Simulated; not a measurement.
# C5NPAlH15, PBE: a self-consistent calculation at fixed positions

Program: an electronic-structure code (development build), plane waves with its own PAW datasets. The system is an isolated atom, molecule or cluster in a periodic box.

## Input

Lengths are in Å, energies in eV and positions fractional. Keys for the starting density, mixing and convergence are left out.

```yaml
crystal:
  lattice:
    - [17.624006, 0.0, 0.0]
    - [0.0, 18.630728, 0.0]
    - [0.0, 0.0, 14.883274]
  atoms:
    - { symbol: C, position: [0.606727534, 0.667553955, 0.467547461] }
    - { symbol: C, position: [0.64031955, 0.597537537, 0.507729886] }
    - { symbol: C, position: [0.586667432, 0.550788179, 0.552111411] }
    - { symbol: "N", position: [0.527104746, 0.530536805, 0.484150086] }
    - { symbol: P, position: [0.555360292, 0.454235397, 0.427906542] }
    - { symbol: Al, position: [0.52835842, 0.37338424, 0.534901294] }
    - { symbol: C, position: [0.42717787, 0.341817488, 0.557197839] }
    - { symbol: C, position: [0.370686299, 0.407782521, 0.543176729] }
    - { symbol: H, position: [0.650132081, 0.692396445, 0.425048168] }
    - { symbol: H, position: [0.599383743, 0.701694843, 0.529168893] }
    - { symbol: H, position: [0.556619156, 0.654651229, 0.442797547] }
    - { symbol: H, position: [0.670146067, 0.569259646, 0.453490756] }
    - { symbol: H, position: [0.684655004, 0.610780033, 0.551011748] }
    - { symbol: H, position: [0.554250806, 0.581914737, 0.599462433] }
    - { symbol: H, position: [0.607153043, 0.507993301, 0.585121762] }
    - { symbol: H, position: [0.476001301, 0.512801947, 0.520749749] }
    - { symbol: H, position: [0.496406922, 0.443781874, 0.373415286] }
    - { symbol: H, position: [0.594681523, 0.336004801, 0.587941321] }
    - { symbol: H, position: [0.406713708, 0.298305157, 0.512814308] }
    - { symbol: H, position: [0.417783952, 0.323207755, 0.626584714] }
    - { symbol: H, position: [0.379967049, 0.42412511, 0.469131443] }
    - { symbol: H, position: [0.39139986, 0.45250044, 0.590186135] }
    - { symbol: H, position: [0.315344996, 0.386463978, 0.554146185] }
kpoints:
  mp_grid: { grid: [1, 1, 1], shift: [0.0, 0.0, 0.0] }
magnetization:
  spin_polarized: false
scf:
  occupations: { method: fermi_dirac }
  lower_state_search: "off"
hamiltonian:
  pseudopotentials: { kind: paw }
  xc: pbe
basis:
  ecutwfc: 420
```

## Result

- Free energy: -3169.9668 eV per cell, -137.8246 eV per atom (its zero depends on the PAW datasets)
- Energy extrapolated to zero smearing: -3169.9668 eV per cell
- Valence electrons: 48
- k-points at the start of the run: 1
- Spin: not polarised

Electrons near each atom are the smooth valence density's integral over a sphere (radii in Å: C 1.06, N 1.02, P 1.39, Al 1.40, H 0.66). The spheres may overlap, only waves up to 11 Å⁻¹ are summed, and the values aren't ionic charges.

| Atom | Electrons |
|---|---|
| C 1 | 4.68 |
| C 2 | 4.81 |
| C 3 | 4.90 |
| N 4 | 5.29 |
| P 5 | 5.44 |
| Al 6 | 2.59 |
| C 7 | 4.43 |
| C 8 | 4.44 |
| H 9 | 0.87 |
| H 10 | 0.84 |
| H 11 | 1.02 |
| H 12 | 0.88 |
| H 13 | 0.95 |
| H 14 | 0.91 |
| H 15 | 1.01 |
| H 16 | 0.84 |
| H 17 | 0.81 |
| H 18 | 0.69 |
| H 19 | 0.85 |
| H 20 | 0.86 |
| H 21 | 0.81 |
| H 22 | 0.82 |
| H 23 | 0.91 |

Long-wave Fourier components of the smooth valence density, as its integral over the cell times exp(-iG·r), in electrons:

| h k l | d, Å | Re | Im |
|---|---|---|---|
| 0 1 0 | 18.631 | -36.3 | -1.09 |
| 1 0 0 | 17.624 | -38.6 | 7.59 |
| 0 0 1 | 14.883 | -44.0 | 2.87 |
| 1 1 0 | 12.803 | 18.5 | -4.07 |
| 1 -1 0 | 12.803 | 40.4 | -7.71 |
| 0 1 1 | 11.628 | 36.5 | -1.34 |
| 0 1 -1 | 11.628 | 30.1 | 2.04 |
| 1 0 1 | 11.371 | 37.5 | -9.09 |
| 1 0 -1 | 11.371 | 33.1 | -5.15 |
| 1 1 1 | 9.706 | -20.4 | 4.28 |
| 1 1 -1 | 9.706 | -12.8 | 4.42 |
| 1 -1 1 | 9.706 | -36.0 | 8.59 |
| 1 -1 -1 | 9.706 | -38.3 | 4.64 |
| 0 2 0 | 9.315 | 12.2 | 1.29 |

This state isn't known to be the ground state.
